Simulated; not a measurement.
# AlFe3, r2SCAN: a self-consistent calculation at fixed positions

Program: an electronic-structure code (development build), plane waves with its own PAW datasets. The cell is a known structure type with other elements put in, at an estimated volume. It was generated, and needn't be a real material.

## Input

Lengths are in Å, energies in eV and positions fractional. Keys for the starting density, mixing and convergence are left out.

```yaml
crystal:
  lattice:
    - [0.0, 4.097652, 0.0]
    - [4.097652, 0.0, 0.0]
    - [2.048826, 2.048826, -3.970035]
  atoms:
    - { symbol: Al, position: [0.0, 0.0, 0.0] }
    - { symbol: Fe, position: [0.5, 0.5, 0.0] }
    - { symbol: Fe, position: [0.25, 0.75, 0.5] }
    - { symbol: Fe, position: [0.75, 0.25, 0.5] }
kpoints:
  mp_grid: { grid: [5, 5, 5], shift: [0.0, 0.0, 0.5] }
magnetization:
  spin_polarized: false
scf:
  occupations: { method: fermi_dirac }
  lower_state_search: "off"
hamiltonian:
  pseudopotentials: { kind: paw }
  xc: r2scan
basis:
  ecutwfc: 500
```

## Result

- Free energy: -13992.0023 eV per cell, -3498.0006 eV per atom (its zero depends on the PAW datasets)
- Energy extrapolated to zero smearing: -13991.7987 eV per cell
- Valence electrons: 51
- k-points at the start of the run: 18
- Spin: not polarised

Electrons near each atom are the smooth valence density's integral over a sphere (radii in Å: Al 1.40, Fe 1.40). The spheres may overlap, only waves up to 11 Å⁻¹ are summed, and the values aren't ionic charges.

| Atom | Electrons |
|---|---|
| Al 1 | 1.84 |
| Fe 2 | 15.22 |
| Fe 3 | 15.23 |
| Fe 4 | 15.23 |

Long-wave Fourier components of the smooth valence density, as its integral over the cell times exp(-iG·r), in electrons:

| h k l | d, Å | Re | Im |
|---|---|---|---|
| 0 0 1 | 3.970 | -11.9 | 0.00 |
| 0 1 0 | 3.641 | -11.7 | 0.00 |
| 0 1 1 | 3.641 | -11.7 | 0.00 |
| 1 0 0 | 3.641 | -11.7 | 0.00 |
| 1 0 1 | 3.641 | -11.7 | 0.00 |
| 1 1 1 | 2.897 | -10.8 | 0.00 |
| 1 -1 0 | 2.897 | -10.8 | 0.00 |
| 1 1 0 | 2.340 | 28.7 | 0.00 |
| 1 1 2 | 2.340 | 28.7 | 0.00 |
| 1 -1 1 | 2.340 | 28.7 | 0.00 |
| 1 -1 -1 | 2.340 | 28.7 | 0.00 |
| 0 1 2 | 2.223 | -9.26 | 0.00 |
| 0 1 -1 | 2.223 | -9.26 | 0.00 |
| 1 0 2 | 2.223 | -9.26 | 0.00 |

This state isn't known to be the ground state.
